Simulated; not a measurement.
# Co4Sn4Dy4, PBE: a self-consistent calculation at fixed positions

Program: an electronic-structure code (development build), plane waves with its own PAW datasets. The cell is strained, with displaced atoms. It was generated, and needn't be a real material.

## Input

Lengths are in Å, energies in eV and positions fractional. Keys for the starting density, mixing and convergence are left out.

```yaml
crystal:
  lattice:
    - [7.003195, -0.046311, 0.242863]
    - [-0.02942, 4.544943, 0.061156]
    - [0.253655, 0.100546, 7.654595]
  atoms:
    - { symbol: Co, position: [0.161099, 0.237604, 0.60149] }
    - { symbol: Co, position: [0.336532, 0.715904, 0.077071] }
    - { symbol: Co, position: [0.647564, 0.239293, 0.929678] }
    - { symbol: Co, position: [0.828274, 0.750797, 0.431182] }
    - { symbol: Sn, position: [0.815685, 0.248595, 0.566393] }
    - { symbol: Sn, position: [0.654177, 0.81323, 0.080266] }
    - { symbol: Sn, position: [0.301617, 0.256735, 0.945592] }
    - { symbol: Sn, position: [0.169131, 0.727049, 0.42477] }
    - { symbol: Dy, position: [0.049813, 0.191152, 0.219878] }
    - { symbol: Dy, position: [0.485356, 0.727311, 0.70763] }
    - { symbol: Dy, position: [0.541724, 0.269022, 0.267632] }
    - { symbol: Dy, position: [0.975596, 0.741301, 0.806443] }
kpoints:
  mp_grid: { grid: [3, 4, 3], shift: [0.0, 0.0, 0.0] }
magnetization:
  spin_polarized: false
scf:
  occupations: { method: fermi_dirac }
  lower_state_search: "off"
hamiltonian:
  pseudopotentials: { kind: paw }
  xc: pbe
basis:
  ecutwfc: 420
```

## Result

- Free energy: -87009.3425 eV per cell, -7250.7785 eV per atom (its zero depends on the PAW datasets)
- Energy extrapolated to zero smearing: -87007.7563 eV per cell
- Valence electrons: 204
- k-points at the start of the run: 19
- Spin: not polarised

Electrons near each atom are the smooth valence density's integral over a sphere (radii in Å: Co 1.39, Sn 1.40, Dy 1.40). The spheres may overlap, only waves up to 11 Å⁻¹ are summed, and the values aren't ionic charges.

| Atom | Electrons |
|---|---|
| Co 1 | 16.63 |
| Co 2 | 16.99 |
| Co 3 | 16.94 |
| Co 4 | 16.79 |
| Sn 5 | 12.58 |
| Sn 6 | 12.83 |
| Sn 7 | 12.69 |
| Sn 8 | 12.57 |
| Dy 9 | 18.10 |
| Dy 10 | 17.92 |
| Dy 11 | 18.09 |
| Dy 12 | 17.92 |

Long-wave Fourier components of the smooth valence density, as its integral over the cell times exp(-iG·r), in electrons:

| h k l | d, Å | Re | Im |
|---|---|---|---|
| 0 0 1 | 7.639 | 4.40 | -1.65 |
| 1 0 0 | 6.991 | -2.21 | -1.16 |
| 1 0 1 | 5.341 | -32.2 | -2.52 |
| 1 0 -1 | 4.991 | -31.2 | -7.73 |
| 0 1 0 | 4.543 | 2.07 | -0.25 |
| 0 1 1 | 3.953 | -10.5 | -8.04 |
| 0 1 -1 | 3.859 | 16.0 | 2.41 |
| 1 -1 0 | 3.835 | 8.90 | 4.91 |
| 0 0 2 | 3.820 | 3.38 | -5.01 |
| 1 1 0 | 3.785 | 5.05 | 5.66 |
| 2 0 0 | 3.495 | 5.08 | -14.5 |
| 1 1 1 | 3.475 | 10.9 | 1.77 |
| 1 0 2 | 3.452 | -18.3 | 12.0 |
| 1 -1 1 | 3.447 | -10.3 | -0.54 |

This state isn't known to be the ground state.
